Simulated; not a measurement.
# Sm2Co2As2O2, revPBE +U: a self-consistent calculation at fixed positions

Program: an electronic-structure code (development build), plane waves with its own PAW datasets. The cell is a known structure type with other elements put in, at an estimated volume. It was generated, and needn't be a real material.

## Input

Lengths are in Å, energies in eV and positions fractional. Keys for the starting density, mixing and convergence are left out.

```yaml
crystal:
  lattice:
    - [3.868076, 0.0, 0.0]
    - [0.0, 3.868076, 0.0]
    - [0.0, 0.0, 8.063892]
  atoms:
    - { symbol: Sm, position: [0.25, 0.25, 0.13964] }
    - { symbol: Sm, position: [0.75, 0.75, 0.86036] }
    - { symbol: Co, position: [0.75, 0.25, 0.5] }
    - { symbol: Co, position: [0.25, 0.75, 0.5] }
    - { symbol: As, position: [0.25, 0.25, 0.65602] }
    - { symbol: As, position: [0.75, 0.75, 0.34398] }
    - { symbol: O, position: [0.75, 0.25, 0.0] }
    - { symbol: O, position: [0.25, 0.75, 0.0] }
kpoints:
  mp_grid: { grid: [5, 5, 3], shift: [0.5, 0.5, 0.0] }
magnetization:
  spin_polarized: false
scf:
  occupations: { method: fermi_dirac }
hamiltonian:
  pseudopotentials: { kind: paw }
  xc: revpbe
  hubbard:
    projectors: all-electron-ortho-atomic
    sites:
      - { species: Co, l: d, u_eff: 4.19 }
      - { species: Sm, l: f, u_eff: 3.97 }
basis:
  ecutwfc: 420
```

## Result

- Free energy: -37610.6568 eV per cell, -4701.3321 eV per atom (its zero depends on the PAW datasets)
- Energy extrapolated to zero smearing: -37610.5378 eV per cell
- Valence electrons: 108
- k-points at the start of the run: 38 (the crystal's symmetry wasn't imposed)
- Spin: not polarised

Electrons near each atom are the smooth valence density's integral over a sphere (radii in Å: Sm 1.40, Co 1.39, As 1.40, O 0.95). The spheres may overlap, only waves up to 11 Å⁻¹ are summed, and the values aren't ionic charges.

| Atom | Electrons |
|---|---|
| Sm 1 | 13.94 |
| Sm 2 | 13.94 |
| Co 3 | 17.15 |
| Co 4 | 17.15 |
| As 5 | 14.39 |
| As 6 | 14.39 |
| O 7 | 5.77 |
| O 8 | 5.77 |

Eigenvalues of the Hubbard occupation matrices (for one spin):

- Sm 1 4f: 0.01 0.01 0.02 0.02 0.72 0.97 0.97
- Sm 2 4f: 0.01 0.01 0.02 0.02 0.72 0.97 0.97
- Co 3 3d: 0.67 0.84 0.84 0.85 0.85
- Co 4 3d: 0.67 0.84 0.84 0.85 0.85

Long-wave Fourier components of the smooth valence density, as its integral over the cell times exp(-iG·r), in electrons:

| h k l | d, Å | Re | Im |
|---|---|---|---|
| 0 0 1 | 8.064 | -18.1 | 0.00 |
| 0 0 2 | 4.032 | 26.0 | 0.00 |
| 0 1 0 | 3.868 | -0.02 | 0.00 |
| 1 0 0 | 3.868 | 0.02 | 0.00 |
| 0 1 1 | 3.488 | 2.94 | 0.00 |
| 0 1 -1 | 3.488 | -2.96 | 0.00 |
| 1 0 1 | 3.488 | 2.96 | 0.00 |
| 1 0 -1 | 3.488 | -2.94 | 0.00 |
| 0 1 2 | 2.791 | -33.6 | 0.00 |
| 0 1 -2 | 2.791 | 33.5 | 0.00 |
| 1 0 2 | 2.791 | -33.5 | 0.00 |
| 1 0 -2 | 2.791 | 33.6 | 0.00 |
| 1 1 0 | 2.735 | -1.99 | 0.00 |
| 1 -1 0 | 2.735 | 2.00 | 0.00 |

This state isn't known to be the ground state.
